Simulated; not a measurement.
# Mg3Tm2Si2, PBEsol: a self-consistent calculation at fixed positions

Program: an electronic-structure code (development build), plane waves with its own PAW datasets. The cell is a crystal's, with a point defect. It was generated, and needn't be a real material.

## Input

Lengths are in Å, energies in eV and positions fractional. Keys for the starting density, mixing and convergence are left out.

```yaml
crystal:
  lattice:
    - [0.012019, 4.074064, 0.005562]
    - [5.124653, -2.021969, 0.014864]
    - [1.19215, -0.005375, -6.555043]
  atoms:
    - { symbol: Mg, position: [0.022218, 0.982353, 0.00576] }
    - { symbol: Tm, position: [0.615209, 0.247212, 0.675253] }
    - { symbol: Tm, position: [0.336181, 0.723564, 0.322733] }
    - { symbol: Si, position: [0.303887, 0.604029, 0.86508] }
    - { symbol: Mg, position: [0.704133, 0.403355, 0.130502] }
    - { symbol: Si, position: [0.110759, 0.220766, 0.356726] }
    - { symbol: Mg, position: [0.866665, 0.792374, 0.634574] }
kpoints:
  mp_grid: { grid: [5, 4, 3], shift: [0.0, 0.0, 0.0] }
magnetization:
  spin_polarized: false
scf:
  occupations: { method: cold, width: 0.0169 }
  lower_state_search: "off"
hamiltonian:
  pseudopotentials: { kind: paw }
  xc: pbesol
basis:
  ecutwfc: 420
```

## Result

- Free energy: -32569.9749 eV per cell, -4652.8536 eV per atom (its zero depends on the PAW datasets)
- Energy extrapolated to zero smearing: -32569.9757 eV per cell
- Valence electrons: 84
- k-points at the start of the run: 31
- Spin: not polarised

Electrons near each atom are the smooth valence density's integral over a sphere (radii in Å: Mg 1.40, Tm 1.40, Si 1.40). The spheres may overlap, only waves up to 11 Å⁻¹ are summed, and the values aren't ionic charges.

| Atom | Electrons |
|---|---|
| Mg 1 | 9.07 |
| Tm 2 | 20.98 |
| Tm 3 | 21.06 |
| Si 4 | 3.25 |
| Mg 5 | 9.18 |
| Si 6 | 3.45 |
| Mg 7 | 9.32 |

Long-wave Fourier components of the smooth valence density, as its integral over the cell times exp(-iG·r), in electrons:

| h k l | d, Å | Re | Im |
|---|---|---|---|
| 0 0 1 | 6.559 | -9.31 | -0.43 |
| 0 1 0 | 5.051 | -0.84 | 3.05 |
| 0 1 1 | 4.392 | 23.1 | 2.81 |
| 1 0 0 | 3.787 | -10.8 | 5.81 |
| 1 -1 0 | 3.770 | -12.4 | -11.5 |
| 0 1 -1 | 3.700 | -18.2 | -12.5 |
| 1 0 1 | 3.373 | -10.4 | 1.44 |
| 1 -1 -1 | 3.369 | -6.86 | -9.90 |
| 0 0 2 | 3.280 | -14.5 | -12.7 |
| 1 0 -1 | 3.193 | 31.8 | 0.73 |
| 1 -1 1 | 3.177 | 28.0 | 3.22 |
| 0 1 2 | 3.002 | -13.1 | 0.66 |
| 1 1 0 | 2.603 | 31.1 | 6.71 |
| 1 -2 0 | 2.587 | 31.7 | -5.35 |

This state isn't known to be the ground state.
